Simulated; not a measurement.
# TlBr2F6Bi, r2SCAN: a self-consistent calculation at fixed positions

Program: an electronic-structure code (development build), plane waves with its own PAW datasets. The cell is a known structure type with other elements put in, then strained and with its atoms displaced. It was generated, and needn't be a real material.

## Input

Lengths are in Å, energies in eV and positions fractional. Keys for the starting density, mixing and convergence are left out.

```yaml
crystal:
  lattice:
    - [-0.040527, 4.578543, 4.59869]
    - [4.691839, -0.071785, 4.629949]
    - [4.603523, 4.521485, 0.016531]
  atoms:
    - { symbol: Tl, position: [0.476297, 0.467658, 0.546337] }
    - { symbol: Br, position: [0.236153, 0.244053, 0.279084] }
    - { symbol: Br, position: [0.733945, 0.754613, 0.775036] }
    - { symbol: F, position: [0.78221, 0.250767, 0.214629] }
    - { symbol: F, position: [0.233763, 0.748962, 0.240831] }
    - { symbol: F, position: [0.223886, 0.776069, 0.778512] }
    - { symbol: F, position: [0.767576, 0.236764, 0.773352] }
    - { symbol: F, position: [0.233484, 0.243621, 0.756422] }
    - { symbol: F, position: [0.770746, 0.75624, 0.224263] }
    - { symbol: Bi, position: [0.010303, 0.006032, 0.984615] }
kpoints:
  mp_grid: { grid: [4, 4, 4], shift: [0.5, 0.0, 0.0] }
magnetization:
  spin_polarized: false
scf:
  occupations: { method: fermi_dirac }
  lower_state_search: "off"
hamiltonian:
  pseudopotentials: { kind: paw }
  xc: r2scan
basis:
  ecutwfc: 500
```

## Result

- Free energy: -34309.7636 eV per cell, -3430.9764 eV per atom (its zero depends on the PAW datasets)
- Energy extrapolated to zero smearing: -34309.5314 eV per cell
- Valence electrons: 84
- k-points at the start of the run: 32
- Spin: not polarised

Electrons near each atom are the smooth valence density's integral over a sphere (radii in Å: Tl 1.40, Br 1.40, F 0.96, Bi 1.40). The spheres may overlap, only waves up to 11 Å⁻¹ are summed, and the values aren't ionic charges.

| Atom | Electrons |
|---|---|
| Tl 1 | 10.91 |
| Br 2 | 5.77 |
| Br 3 | 5.77 |
| F 4 | 6.64 |
| F 5 | 6.65 |
| F 6 | 6.71 |
| F 7 | 6.70 |
| F 8 | 6.72 |
| F 9 | 6.63 |
| Bi 10 | 12.71 |

Long-wave Fourier components of the smooth valence density, as its integral over the cell times exp(-iG·r), in electrons:

| h k l | d, Å | Re | Im |
|---|---|---|---|
| 0 1 0 | 5.407 | 4.02 | -2.49 |
| 1 0 0 | 5.359 | 6.74 | -2.26 |
| 1 1 1 | 5.297 | 5.49 | -0.74 |
| 0 0 1 | 5.272 | 6.90 | 3.95 |
| 0 1 1 | 4.666 | 23.8 | 2.92 |
| 1 1 0 | 4.606 | 22.6 | 0.59 |
| 1 0 1 | 4.585 | 23.4 | 0.96 |
| 1 -1 0 | 3.317 | 11.5 | -0.37 |
| 1 2 1 | 3.295 | 10.9 | 2.92 |
| 1 0 -1 | 3.261 | 10.9 | 5.21 |
| 0 1 -1 | 3.254 | 9.81 | 1.97 |
| 2 1 1 | 3.244 | 11.0 | -0.36 |
| 1 1 2 | 3.226 | 11.0 | -0.04 |
| 0 2 1 | 2.837 | -3.59 | 0.02 |

This state isn't known to be the ground state.
